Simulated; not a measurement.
# CeSi2Cr2C, PBE: a self-consistent calculation at fixed positions

Program: an electronic-structure code (development build), plane waves with its own PAW datasets. The cell matches entry 1522008 of the Crystallography Open Database, at 1.034 times its volume per atom.

## Input

Lengths are in Å, energies in eV and positions fractional. Keys for the starting density, mixing and convergence are left out.

```yaml
crystal:
  lattice:
    - [4.058915, 0.0, 0.0]
    - [0.0, 4.058915, 0.0]
    - [0.0, 0.0, 5.346159]
  atoms:
    - { symbol: Ce, position: [0.0, 0.0, 0.0] }
    - { symbol: Si, position: [0.5, 0.5, 0.224] }
    - { symbol: Si, position: [0.5, 0.5, 0.776] }
    - { symbol: Cr, position: [0.0, 0.5, 0.5] }
    - { symbol: Cr, position: [0.5, 0.0, 0.5] }
    - { symbol: C, position: [0.0, 0.0, 0.5] }
kpoints:
  mp_grid: { grid: [5, 5, 4], shift: [0.5, 0.5, 0.0] }
magnetization:
  spin_polarized: false
scf:
  occupations: { method: fermi_dirac }
  lower_state_search: "off"
hamiltonian:
  pseudopotentials: { kind: paw }
  xc: pbe
basis:
  ecutwfc: 420
```

## Result

- Free energy: -14856.5577 eV per cell, -2476.0929 eV per atom (its zero depends on the PAW datasets)
- Energy extrapolated to zero smearing: -14856.4414 eV per cell
- Valence electrons: 52
- k-points at the start of the run: 18
- Spin: not polarised

Electrons near each atom are the smooth valence density's integral over a sphere (radii in Å: Ce 1.40, Si 1.40, Cr 1.40, C 1.06). The spheres may overlap, only waves up to 11 Å⁻¹ are summed, and the values aren't ionic charges.

| Atom | Electrons |
|---|---|
| Ce 1 | 9.38 |
| Si 2 | 3.61 |
| Si 3 | 3.61 |
| Cr 4 | 13.90 |
| Cr 5 | 13.90 |
| C 6 | 3.85 |

Long-wave Fourier components of the smooth valence density, as its integral over the cell times exp(-iG·r), in electrons:

| h k l | d, Å | Re | Im |
|---|---|---|---|
| 0 0 1 | 5.346 | -18.2 | 0.00 |
| 0 1 0 | 4.059 | 5.83 | 0.00 |
| 1 0 0 | 4.059 | 5.83 | 0.00 |
| 0 1 1 | 3.233 | 2.20 | 0.00 |
| 0 1 -1 | 3.233 | 2.20 | 0.00 |
| 1 0 1 | 3.233 | 2.20 | 0.00 |
| 1 0 -1 | 3.233 | 2.20 | 0.00 |
| 1 1 0 | 2.870 | -9.94 | 0.00 |
| 1 -1 0 | 2.870 | -9.94 | 0.00 |
| 0 0 2 | 2.673 | 21.5 | 0.00 |
| 1 1 1 | 2.529 | 17.9 | 0.00 |
| 1 1 -1 | 2.529 | 17.9 | 0.00 |
| 1 -1 1 | 2.529 | 17.9 | 0.00 |
| 1 -1 -1 | 2.529 | 17.9 | 0.00 |

This state isn't known to be the ground state.
